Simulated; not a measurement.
# Hg2La4, PBE: a self-consistent calculation at fixed positions

Program: an electronic-structure code (development build), plane waves with its own PAW datasets. The cell is a known structure type with other elements put in, then strained and with its atoms displaced. It was generated, and needn't be a real material.

## Input

Lengths are in Å, energies in eV and positions fractional. Keys for the starting density, mixing and convergence are left out.

```yaml
crystal:
  lattice:
    - [-0.026767, 0.011697, 5.811167]
    - [3.722327, -3.856862, 2.880506]
    - [3.868992, 3.976759, -2.915408]
  atoms:
    - { symbol: Hg, position: [0.200236, 0.041713, 0.977525] }
    - { symbol: Hg, position: [0.775553, 0.994458, 0.026874] }
    - { symbol: La, position: [0.65718, 0.494818, 0.808561] }
    - { symbol: La, position: [0.157936, 0.20231, 0.495156] }
    - { symbol: La, position: [0.372545, 0.521374, 0.22079] }
    - { symbol: La, position: [0.821945, 0.794678, 0.48406] }
kpoints:
  mp_grid: { grid: [4, 4, 3], shift: [0.5, 0.5, 0.5] }
magnetization:
  spin_polarized: false
scf:
  occupations: { method: fermi_dirac }
  lower_state_search: "off"
hamiltonian:
  pseudopotentials: { kind: paw }
  xc: pbe
basis:
  ecutwfc: 420
```

## Result

- Free energy: -52628.4100 eV per cell, -8771.4017 eV per atom (its zero depends on the PAW datasets)
- Energy extrapolated to zero smearing: -52628.2845 eV per cell
- Valence electrons: 84
- k-points at the start of the run: 24
- Spin: not polarised

Electrons near each atom are the smooth valence density's integral over a sphere (radii in Å: Hg 1.40, La 1.40). The spheres may overlap, only waves up to 11 Å⁻¹ are summed, and the values aren't ionic charges.

| Atom | Electrons |
|---|---|
| Hg 1 | 18.76 |
| Hg 2 | 18.76 |
| La 3 | 8.33 |
| La 4 | 8.34 |
| La 5 | 8.34 |
| La 6 | 8.34 |

Long-wave Fourier components of the smooth valence density, as its integral over the cell times exp(-iG·r), in electrons:

| h k l | d, Å | Re | Im |
|---|---|---|---|
| 0 0 1 | 5.540 | 22.5 | -1.91 |
| 0 1 0 | 5.371 | 22.5 | -3.01 |
| 1 0 0 | 4.678 | 5.80 | 1.84 |
| 1 1 -1 | 4.660 | 0.01 | 0.50 |
| 1 0 -1 | 4.634 | 3.42 | 0.23 |
| 1 1 0 | 4.593 | 2.70 | -2.19 |
| 0 1 -1 | 3.921 | 20.7 | -2.86 |
| 0 1 1 | 3.794 | 24.3 | -3.65 |
| 1 1 -2 | 3.017 | -18.4 | 0.04 |
| 1 0 1 | 3.015 | -1.30 | 1.47 |
| 1 0 -2 | 2.980 | 9.82 | 0.20 |
| 1 -1 0 | 2.971 | 21.1 | 1.98 |
| 1 1 1 | 2.963 | 18.1 | -1.10 |
| 1 2 -1 | 2.950 | 5.02 | 0.49 |

This state isn't known to be the ground state.
